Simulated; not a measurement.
# Cu2O2Cl, PBE with spin-orbit coupling: a self-consistent calculation at fixed positions

Program: an electronic-structure code (development build), plane waves with its own PAW datasets. The cell is a known structure type with other elements put in, then strained and with its atoms displaced. It was generated, and needn't be a real material.

## Input

Lengths are in Å, energies in eV and positions fractional. Keys for the starting density, mixing and convergence are left out.

```yaml
crystal:
  lattice:
    - [-0.008526, 3.476791, -0.005614]
    - [3.463738, -0.008526, -0.007065]
    - [1.739351, 1.743466, -5.780903]
  atoms:
    - { symbol: Cu, position: [0.175291, 0.157513, 0.693826], spin: 1, spin_axis: [0.27681, 0.27746, -0.92] }
    - { symbol: Cu, position: [0.84265, 0.866989, 0.2947], spin: 1, spin_axis: [0.27681, 0.27746, -0.92] }
    - { symbol: O, position: [0.746796, 0.241818, 0.507133] }
    - { symbol: O, position: [0.245414, 0.742154, 0.500902] }
    - { symbol: Cl, position: [0.49898, 0.504308, 0.003467] }
kpoints:
  mp_grid: { grid: [5, 5, 3], shift: [0.0, 0.0, 0.5] }
magnetization:
  noncollinear: true
  spin_orbit: true
scf:
  occupations: { method: fermi_dirac }
hamiltonian:
  pseudopotentials: { kind: paw_fr }
  xc: pbe
basis:
  ecutwfc: 420
```

## Result

- Free energy: -15460.6002 eV per cell, -3092.1200 eV per atom (its zero depends on the PAW datasets)
- Energy extrapolated to zero smearing: -15460.5160 eV per cell
- Valence electrons: 57
- k-points at the start of the run: 75
- Spin: spinor wavefunctions
- Total spin moment of the cell: about (0.1, 0.0, -0.4) μB

Electrons near each atom are the smooth valence density's integral over a sphere (radii in Å: Cu 1.40, O 0.95, Cl 1.28). The spheres may overlap, only waves up to 11 Å⁻¹ are summed, and the values aren't ionic charges. The spin moments are the program's own, under a smooth weight round each atom that overlaps its neighbours', so an atom can show some of a neighbour's spin and they needn't add up to the total.

| Atom | Electrons | Spin moment (x, y, z), μB |
|---|---|---|
| Cu 1 | 18.42 | 0.01, 0.00, -0.06 |
| Cu 2 | 18.23 | 0.01, 0.01, -0.15 |
| O 3 | 5.48 | 0.01, 0.01, -0.12 |
| O 4 | 5.48 | 0.01, 0.01, -0.12 |
| Cl 5 | 6.15 | 0.00, 0.00, -0.02 |

Long-wave Fourier components of the smooth valence density, as its integral over the cell times exp(-iG·r), in electrons:

| h k l | d, Å | Re | Im |
|---|---|---|---|
| 0 0 1 | 5.774 | -16.1 | -0.24 |
| 1 0 1 | 3.332 | 15.8 | -0.36 |
| 1 0 0 | 3.326 | 11.1 | -0.86 |
| 0 1 1 | 3.321 | 13.0 | -0.51 |
| 0 1 0 | 3.314 | 14.3 | -1.29 |
| 0 0 2 | 2.887 | -11.0 | -2.22 |
| 1 0 2 | 2.584 | -27.0 | -0.30 |
| 0 1 2 | 2.580 | -28.8 | 0.31 |
| 1 0 -1 | 2.576 | -28.8 | 2.35 |
| 0 1 -1 | 2.570 | -27.9 | 2.85 |
| 1 -1 0 | 2.460 | 20.9 | 0.82 |
| 1 1 1 | 2.448 | 20.9 | -3.02 |
| 1 -1 -1 | 2.264 | -1.99 | 0.28 |
| 1 -1 1 | 2.263 | 4.28 | -0.59 |

This state isn't known to be the ground state.
